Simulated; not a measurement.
# As2Pb2F2, a composed functional: a self-consistent calculation at fixed positions

Program: an electronic-structure code (development build), plane waves with its own PAW datasets. The cell is a known structure type with other elements put in, at an estimated volume. It was generated, and needn't be a real material.

## Input

Lengths are in Å, energies in eV and positions fractional. Keys for the starting density, mixing and convergence are left out.

```yaml
crystal:
  lattice:
    - [2.033313, 3.5218, 0.0]
    - [-2.033313, 3.5218, 0.0]
    - [0.0, 0.0, 9.003252]
  atoms:
    - { symbol: As, position: [0.3333, 0.3334, 0.25] }
    - { symbol: As, position: [0.6666, 0.6667, 0.75] }
    - { symbol: Pb, position: [0.3333, 0.3334, 0.75] }
    - { symbol: Pb, position: [0.6666, 0.6667, 0.25] }
    - { symbol: F, position: [0.0, 0.0, 0.0] }
    - { symbol: F, position: [0.0, 0.0, 0.5] }
kpoints:
  mp_grid: { grid: [5, 5, 2], shift: [0.0, 0.0, 0.5] }
magnetization:
  spin_polarized: false
scf:
  occupations: { method: gaussian, width: 0.1517 }
  lower_state_search: "off"
hamiltonian:
  pseudopotentials: { kind: paw }
  xc: { exchange: pbe, correlation: pbe }
basis:
  ecutwfc: 420
```

## Result

- Free energy: -35134.4946 eV per cell, -5855.7491 eV per atom (its zero depends on the PAW datasets)
- Energy extrapolated to zero smearing: -35134.4852 eV per cell
- Valence electrons: 72
- k-points at the start of the run: 9
- Spin: not polarised

Electrons near each atom are the smooth valence density's integral over a sphere (radii in Å: As 1.40, Pb 1.40, F 0.96). The spheres may overlap, only waves up to 11 Å⁻¹ are summed, and the values aren't ionic charges.

| Atom | Electrons |
|---|---|
| As 1 | 14.55 |
| As 2 | 14.55 |
| Pb 3 | 12.35 |
| Pb 4 | 12.35 |
| F 5 | 6.60 |
| F 6 | 6.60 |

Long-wave Fourier components of the smooth valence density, as its integral over the cell times exp(-iG·r), in electrons:

| h k l | d, Å | Re | Im |
|---|---|---|---|
| 0 0 2 | 4.502 | -31.7 | 0.00 |
| 1 0 0 | 3.522 | -7.76 | -0.01 |
| 0 1 0 | 3.522 | -7.76 | 0.01 |
| 1 1 0 | 3.522 | -7.75 | 0.00 |
| 1 0 1 | 3.280 | -4.51 | 0.00 |
| 1 0 -1 | 3.280 | 4.51 | 0.00 |
| 0 1 1 | 3.280 | -4.51 | 0.00 |
| 0 1 -1 | 3.280 | 4.51 | 0.00 |
| 1 1 1 | 3.280 | 4.52 | 0.00 |
| 1 1 -1 | 3.280 | -4.52 | 0.00 |
| 0 1 2 | 2.774 | 27.1 | -0.01 |
| 0 1 -2 | 2.774 | 27.1 | -0.01 |
| 1 0 2 | 2.774 | 27.1 | 0.01 |
| 1 0 -2 | 2.774 | 27.1 | 0.01 |

This state isn't known to be the ground state.
